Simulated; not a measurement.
# Cs2Au2Te2Pt, PBE: a self-consistent calculation at fixed positions

Program: an electronic-structure code (development build), plane waves with its own PAW datasets. The cell is a crystal's, with a point defect. It was generated, and needn't be a real material.

## Input

Lengths are in Å, energies in eV and positions fractional. Keys for the starting density, mixing and convergence are left out.

```yaml
crystal:
  lattice:
    - [6.412359, 0.068396, -0.118317]
    - [0.058661, 5.44236, -0.040095]
    - [-0.136624, -0.053981, 7.32518]
  atoms:
    - { symbol: Cs, position: [0.239873, 0.527359, 0.723885] }
    - { symbol: Cs, position: [0.724253, 0.533252, 0.290274] }
    - { symbol: Au, position: [0.005999, 0.008992, 0.00038] }
    - { symbol: Au, position: [0.487989, 0.998262, 0.001024] }
    - { symbol: Te, position: [0.245092, 0.991251, 0.314978] }
    - { symbol: Te, position: [0.705754, 0.999548, 0.697719] }
    - { symbol: Pt, position: [0.244187, 0.324402, 0.135839] }
kpoints:
  mp_grid: { grid: [3, 4, 3], shift: [0.0, 0.5, 0.0] }
magnetization:
  spin_polarized: false
scf:
  occupations: { method: fermi_dirac }
  lower_state_search: "off"
hamiltonian:
  pseudopotentials: { kind: paw }
  xc: pbe
basis:
  ecutwfc: 420
```

## Result

- Free energy: -64124.0202 eV per cell, -9160.5743 eV per atom (its zero depends on the PAW datasets)
- Energy extrapolated to zero smearing: -64124.0162 eV per cell
- Valence electrons: 106
- k-points at the start of the run: 18
- Spin: not polarised

Electrons near each atom are the smooth valence density's integral over a sphere (radii in Å: Cs 1.40, Au 1.40, Te 1.40, Pt 1.40). The spheres may overlap, only waves up to 11 Å⁻¹ are summed, and the values aren't ionic charges.

| Atom | Electrons |
|---|---|
| Cs 1 | 6.69 |
| Cs 2 | 6.69 |
| Au 3 | 17.87 |
| Au 4 | 17.88 |
| Te 5 | 14.38 |
| Te 6 | 14.08 |
| Pt 7 | 17.33 |

Long-wave Fourier components of the smooth valence density, as its integral over the cell times exp(-iG·r), in electrons:

| h k l | d, Å | Re | Im |
|---|---|---|---|
| 0 0 1 | 7.321 | 32.3 | -11.9 |
| 1 0 0 | 6.408 | -3.48 | -18.4 |
| 0 1 0 | 5.441 | 40.1 | -11.4 |
| 1 0 -1 | 4.912 | 25.2 | -8.07 |
| 1 0 1 | 4.736 | -21.9 | -13.5 |
| 0 1 -1 | 4.397 | 27.9 | -14.7 |
| 0 1 1 | 4.338 | 10.3 | -4.63 |
| 1 1 0 | 4.191 | -14.5 | 2.66 |
| 1 -1 0 | 4.105 | 9.17 | 5.67 |
| 1 1 -1 | 3.693 | 17.1 | -3.44 |
| 0 0 2 | 3.660 | 1.54 | -10.9 |
| 1 -1 -1 | 3.601 | 30.7 | 17.7 |
| 1 1 1 | 3.584 | -30.4 | 7.84 |
| 1 -1 1 | 3.561 | -14.4 | -8.54 |

This state isn't known to be the ground state.
